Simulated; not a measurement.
# Tb4Ge8Pt4, PBE: a self-consistent calculation at fixed positions

Program: an electronic-structure code (development build), plane waves with its own PAW datasets. The cell is strained, with displaced atoms. It was generated, and needn't be a real material.

## Input

Lengths are in Å, energies in eV and positions fractional. Keys for the starting density, mixing and convergence are left out.

```yaml
crystal:
  lattice:
    - [0.195766, -0.284804, 9.235673]
    - [4.354048, 0.112514, 0.097341]
    - [2.291036, 8.172049, -4.835864]
  atoms:
    - { symbol: Tb, position: [0.717756, 0.771239, 0.408987] }
    - { symbol: Tb, position: [0.294028, 0.201377, 0.583537] }
    - { symbol: Ge, position: [0.082289, 0.404903, 0.178553] }
    - { symbol: Ge, position: [0.937282, 0.564003, 0.851244] }
    - { symbol: Ge, position: [0.652587, 0.238235, 0.609311] }
    - { symbol: Ge, position: [0.08746, 0.798042, 0.424045] }
    - { symbol: Ge, position: [0.346713, 0.787253, 0.408462] }
    - { symbol: Ge, position: [0.970142, 0.182754, 0.620104] }
    - { symbol: Ge, position: [0.574644, 0.443917, 0.15638] }
    - { symbol: Ge, position: [0.427727, 0.53256, 0.854797] }
    - { symbol: Tb, position: [0.25462, 0.025601, 0.015229] }
    - { symbol: Tb, position: [0.720422, 0.021678, 0.988231] }
    - { symbol: Pt, position: [0.403259, 0.333277, 0.289908] }
    - { symbol: Pt, position: [0.090692, 0.670886, 0.694131] }
    - { symbol: Pt, position: [0.612489, 0.609824, 0.692481] }
    - { symbol: Pt, position: [0.918586, 0.30837, 0.306871] }
kpoints:
  mp_grid: { grid: [3, 4, 3], shift: [0.5, 0.5, 0.0] }
magnetization:
  spin_polarized: false
scf:
  occupations: { method: fermi_dirac }
  lower_state_search: "off"
hamiltonian:
  pseudopotentials: { kind: paw }
  xc: pbe
basis:
  ecutwfc: 420
```

## Result

- Free energy: -124216.7040 eV per cell, -7763.5440 eV per atom (its zero depends on the PAW datasets)
- Energy extrapolated to zero smearing: -124215.0254 eV per cell
- Valence electrons: 260
- k-points at the start of the run: 18
- Spin: not polarised

Electrons near each atom are the smooth valence density's integral over a sphere (radii in Å: Tb 1.40, Ge 1.40, Pt 1.40). The spheres may overlap, only waves up to 11 Å⁻¹ are summed, and the values aren't ionic charges.

| Atom | Electrons |
|---|---|
| Tb 1 | 16.91 |
| Tb 2 | 17.05 |
| Ge 3 | 13.02 |
| Ge 4 | 12.96 |
| Ge 5 | 13.57 |
| Ge 6 | 13.40 |
| Ge 7 | 13.20 |
| Ge 8 | 13.36 |
| Ge 9 | 13.10 |
| Ge 10 | 13.02 |
| Tb 11 | 16.82 |
| Tb 12 | 16.79 |
| Pt 13 | 17.16 |
| Pt 14 | 17.34 |
| Pt 15 | 17.41 |
| Pt 16 | 17.17 |

Long-wave Fourier components of the smooth valence density, as its integral over the cell times exp(-iG·r), in electrons:

| h k l | d, Å | Re | Im |
|---|---|---|---|
| 1 0 -1 | 8.211 | -1.10 | 0.48 |
| 0 0 1 | 7.953 | -30.2 | 0.75 |
| 1 0 0 | 7.754 | -0.74 | -5.21 |
| 1 0 -2 | 4.732 | -2.93 | -5.85 |
| 2 0 -1 | 4.607 | -21.0 | -1.35 |
| 1 0 1 | 4.470 | -12.7 | 6.03 |
| 0 1 1 | 4.252 | -17.8 | -10.8 |
| 0 1 0 | 4.136 | -24.4 | -11.0 |
| 2 0 -2 | 4.106 | -4.80 | -0.52 |
| 1 1 0 | 4.003 | 3.23 | -3.27 |
| 0 0 2 | 3.976 | -5.30 | -2.64 |
| 2 0 0 | 3.877 | 2.42 | -11.4 |
| 1 -1 -1 | 3.863 | -13.7 | 5.74 |
| 1 1 1 | 3.607 | -10.2 | 10.0 |

This state isn't known to be the ground state.
